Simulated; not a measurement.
# Nb5Pd4P4, r2SCAN: a self-consistent calculation at fixed positions

Program: an electronic-structure code (development build), plane waves with its own PAW datasets. The cell is strained, with displaced atoms. It was generated, and needn't be a real material.

## Input

Lengths are in Å, energies in eV and positions fractional. Keys for the starting density, mixing and convergence are left out.

```yaml
crystal:
  lattice:
    - [0.020792, 0.001864, 3.720896]
    - [5.21072, -5.086106, 1.887263]
    - [5.265803, 5.161981, -1.82835]
  atoms:
    - { symbol: Nb, position: [0.051665, 0.952755, 0.981246] }
    - { symbol: Nb, position: [0.359392, 0.926393, 0.692831] }
    - { symbol: Nb, position: [0.34315, 0.289838, 0.932999] }
    - { symbol: Nb, position: [0.54265, 0.083395, 0.275906] }
    - { symbol: Nb, position: [0.725573, 0.695207, 0.0681] }
    - { symbol: Pd, position: [0.141024, 0.318984, 0.508548] }
    - { symbol: Pd, position: [0.460389, 0.489475, 0.24741] }
    - { symbol: Pd, position: [0.93251, 0.6919, 0.478023] }
    - { symbol: Pd, position: [0.581078, 0.499652, 0.675871] }
    - { symbol: P, position: [0.312575, 0.808493, 0.283917] }
    - { symbol: P, position: [0.003044, 0.710393, 0.812022] }
    - { symbol: P, position: [0.731077, 0.186308, 0.707381] }
    - { symbol: P, position: [0.925386, 0.285527, 0.156815] }
kpoints:
  mp_grid: { grid: [5, 3, 3], shift: [0.0, 0.0, 0.0] }
magnetization:
  spin_polarized: false
scf:
  occupations: { method: tetrahedron }
  lower_state_search: "off"
hamiltonian:
  pseudopotentials: { kind: paw }
  xc: r2scan
basis:
  ecutwfc: 500
```

## Result

- Free energy: -53804.0117 eV per cell, -4138.7701 eV per atom (its zero depends on the PAW datasets)
- Valence electrons: 157
- k-points at the start of the run: 23
- Spin: not polarised

Electrons near each atom are the smooth valence density's integral over a sphere (radii in Å: Nb 1.40, Pd 1.40, P 1.39). The spheres may overlap, only waves up to 11 Å⁻¹ are summed, and the values aren't ionic charges.

| Atom | Electrons |
|---|---|
| Nb 1 | 11.96 |
| Nb 2 | 11.37 |
| Nb 3 | 11.45 |
| Nb 4 | 11.43 |
| Nb 5 | 11.57 |
| Pd 6 | 17.56 |
| Pd 7 | 17.78 |
| Pd 8 | 17.57 |
| Pd 9 | 17.64 |
| P 10 | 5.23 |
| P 11 | 5.31 |
| P 12 | 5.14 |
| P 13 | 5.32 |

Long-wave Fourier components of the smooth valence density, as its integral over the cell times exp(-iG·r), in electrons:

| h k l | d, Å | Re | Im |
|---|---|---|---|
| 0 0 1 | 7.380 | -11.8 | -2.13 |
| 0 1 0 | 7.273 | -20.4 | 1.76 |
| 0 1 1 | 5.238 | 17.5 | 4.56 |
| 0 1 -1 | 5.125 | 16.5 | -2.09 |
| 0 0 2 | 3.690 | 2.60 | -10.7 |
| 0 2 0 | 3.636 | 2.23 | 5.72 |
| 1 1 0 | 3.519 | -6.02 | 2.96 |
| 1 0 0 | 3.498 | -11.3 | -5.79 |
| 1 1 -1 | 3.496 | 1.20 | -3.06 |
| 1 0 -1 | 3.494 | -10.3 | -2.14 |
| 0 1 2 | 3.320 | 6.29 | 12.7 |
| 0 2 1 | 3.291 | -7.80 | 1.76 |
| 0 1 -2 | 3.262 | -1.33 | -6.63 |
| 0 2 -1 | 3.234 | 14.8 | 0.42 |

This state isn't known to be the ground state.
